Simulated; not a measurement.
# Ge4Ca8, PBE: a self-consistent calculation at fixed positions

Program: an electronic-structure code (development build), plane waves with its own PAW datasets. The cell is a slab in vacuum. It was generated, and needn't be a real material.

## Input

Lengths are in Å, energies in eV and positions fractional. Keys for the starting density, mixing and convergence are left out.

```yaml
crystal:
  lattice:
    - [6.898104, 0.0, 0.0]
    - [-0.096399, -5.368196, 0.0]
    - [0.0, 0.0, 17.833989]
  atoms:
    - { symbol: Ge, position: [0.279749, 0.737361, 0.21928] }
    - { symbol: Ge, position: [0.267221, 0.213833, 0.484797] }
    - { symbol: Ge, position: [0.766407, 0.750239, 0.041484] }
    - { symbol: Ge, position: [0.771618, 0.228544, 0.311591] }
    - { symbol: Ca, position: [0.021757, 0.242739, 0.129625] }
    - { symbol: Ca, position: [0.026612, 0.718205, 0.399464] }
    - { symbol: Ca, position: [0.524161, 0.244819, 0.129246] }
    - { symbol: Ca, position: [0.526373, 0.728675, 0.399605] }
    - { symbol: Ca, position: [0.801582, 0.745061, 0.218021] }
    - { symbol: Ca, position: [0.808816, 0.208052, 0.481513] }
    - { symbol: Ca, position: [0.294259, 0.746958, 0.04326] }
    - { symbol: Ca, position: [0.298661, 0.237659, 0.309135] }
kpoints:
  mp_grid: { grid: [3, 4, 1], shift: [0.0, 0.0, 0.0] }
magnetization:
  spin_polarized: false
scf:
  occupations: { method: fermi_dirac }
  lower_state_search: "off"
hamiltonian:
  pseudopotentials: { kind: paw }
  xc: pbe
basis:
  ecutwfc: 420
```

## Result

- Free energy: -31716.0477 eV per cell, -2643.0040 eV per atom (its zero depends on the PAW datasets)
- Energy extrapolated to zero smearing: -31715.8355 eV per cell
- Valence electrons: 136
- k-points at the start of the run: 7
- Spin: not polarised

Electrons near each atom are the smooth valence density's integral over a sphere (radii in Å: Ge 1.40, Ca 1.40). The spheres may overlap, only waves up to 11 Å⁻¹ are summed, and the values aren't ionic charges.

| Atom | Electrons |
|---|---|
| Ge 1 | 12.74 |
| Ge 2 | 12.61 |
| Ge 3 | 12.60 |
| Ge 4 | 12.74 |
| Ca 5 | 8.39 |
| Ca 6 | 8.40 |
| Ca 7 | 8.38 |
| Ca 8 | 8.38 |
| Ca 9 | 8.43 |
| Ca 10 | 8.39 |
| Ca 11 | 8.37 |
| Ca 12 | 8.45 |

Long-wave Fourier components of the smooth valence density, as its integral over the cell times exp(-iG·r), in electrons:

| h k l | d, Å | Re | Im |
|---|---|---|---|
| 0 0 1 | 17.834 | -7.21 | -79.4 |
| 0 0 2 | 8.917 | 8.71 | -0.63 |
| 1 0 0 | 6.897 | 0.19 | -0.06 |
| 1 0 1 | 6.433 | -1.56 | 7.70 |
| 1 0 -1 | 6.433 | -2.87 | 6.73 |
| 0 0 3 | 5.945 | -5.21 | -21.6 |
| 1 0 2 | 5.455 | -1.35 | 0.85 |
| 1 0 -2 | 5.455 | 3.45 | 0.06 |
| 0 1 0 | 5.368 | 3.75 | 0.45 |
| 0 1 1 | 5.140 | -1.32 | 26.4 |
| 0 1 -1 | 5.140 | -5.55 | 27.0 |
| 0 1 2 | 4.599 | 8.90 | -0.33 |
| 0 1 -2 | 4.599 | -2.66 | -0.51 |
| 1 0 3 | 4.503 | 2.17 | 14.9 |

This state isn't known to be the ground state.
